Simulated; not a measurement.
# Pb2F2Cl2, r2SCAN: a self-consistent calculation at fixed positions

Program: an electronic-structure code (development build), plane waves with its own PAW datasets. The cell is a known structure type with other elements put in, at an estimated volume. It was generated, and needn't be a real material.

## Input

Lengths are in Å, energies in eV and positions fractional. Keys for the starting density, mixing and convergence are left out.

```yaml
crystal:
  lattice:
    - [4.124602, 0.0, 0.0]
    - [0.0, 4.124602, 0.0]
    - [0.0, 0.0, 7.48941]
  atoms:
    - { symbol: Pb, position: [0.0, 0.5, 0.195] }
    - { symbol: Pb, position: [0.5, 0.0, 0.805] }
    - { symbol: F, position: [0.0, 0.0, 0.0] }
    - { symbol: F, position: [0.5, 0.5, 0.0] }
    - { symbol: Cl, position: [0.0, 0.5, 0.65] }
    - { symbol: Cl, position: [0.5, 0.0, 0.35] }
kpoints:
  mp_grid: { grid: [5, 5, 3], shift: [0.0, 0.0, 0.5] }
magnetization:
  spin_polarized: false
scf:
  occupations: { method: fermi_dirac }
  lower_state_search: "off"
hamiltonian:
  pseudopotentials: { kind: paw }
  xc: r2scan
basis:
  ecutwfc: 500
```

## Result

- Free energy: -27634.6181 eV per cell, -4605.7697 eV per atom (its zero depends on the PAW datasets)
- Energy extrapolated to zero smearing: -27634.6181 eV per cell
- Valence electrons: 56
- k-points at the start of the run: 12
- Spin: not polarised

Electrons near each atom are the smooth valence density's integral over a sphere (radii in Å: Pb 1.40, F 0.96, Cl 1.28). The spheres may overlap, only waves up to 11 Å⁻¹ are summed, and the values aren't ionic charges.

| Atom | Electrons |
|---|---|
| Pb 1 | 11.70 |
| Pb 2 | 11.70 |
| F 3 | 6.71 |
| F 4 | 6.71 |
| Cl 5 | 6.19 |
| Cl 6 | 6.19 |

Long-wave Fourier components of the smooth valence density, as its integral over the cell times exp(-iG·r), in electrons:

| h k l | d, Å | Re | Im |
|---|---|---|---|
| 0 0 1 | 7.489 | 14.4 | 0.00 |
| 0 0 2 | 3.745 | -4.57 | 0.00 |
| 0 1 1 | 3.613 | 0.00 | 9.25 |
| 0 1 -1 | 3.613 | 0.00 | -9.25 |
| 1 0 1 | 3.613 | 0.00 | -9.25 |
| 1 0 -1 | 3.613 | 0.00 | 9.25 |
| 1 1 0 | 2.917 | -10.4 | 0.00 |
| 1 -1 0 | 2.917 | -10.4 | 0.00 |
| 0 1 2 | 2.772 | 0.00 | 14.6 |
| 0 1 -2 | 2.772 | 0.00 | -14.6 |
| 1 0 2 | 2.772 | 0.00 | -14.6 |
| 1 0 -2 | 2.772 | 0.00 | 14.6 |
| 1 1 1 | 2.718 | 9.41 | 0.00 |
| 1 1 -1 | 2.718 | 9.41 | 0.00 |

This state isn't known to be the ground state.
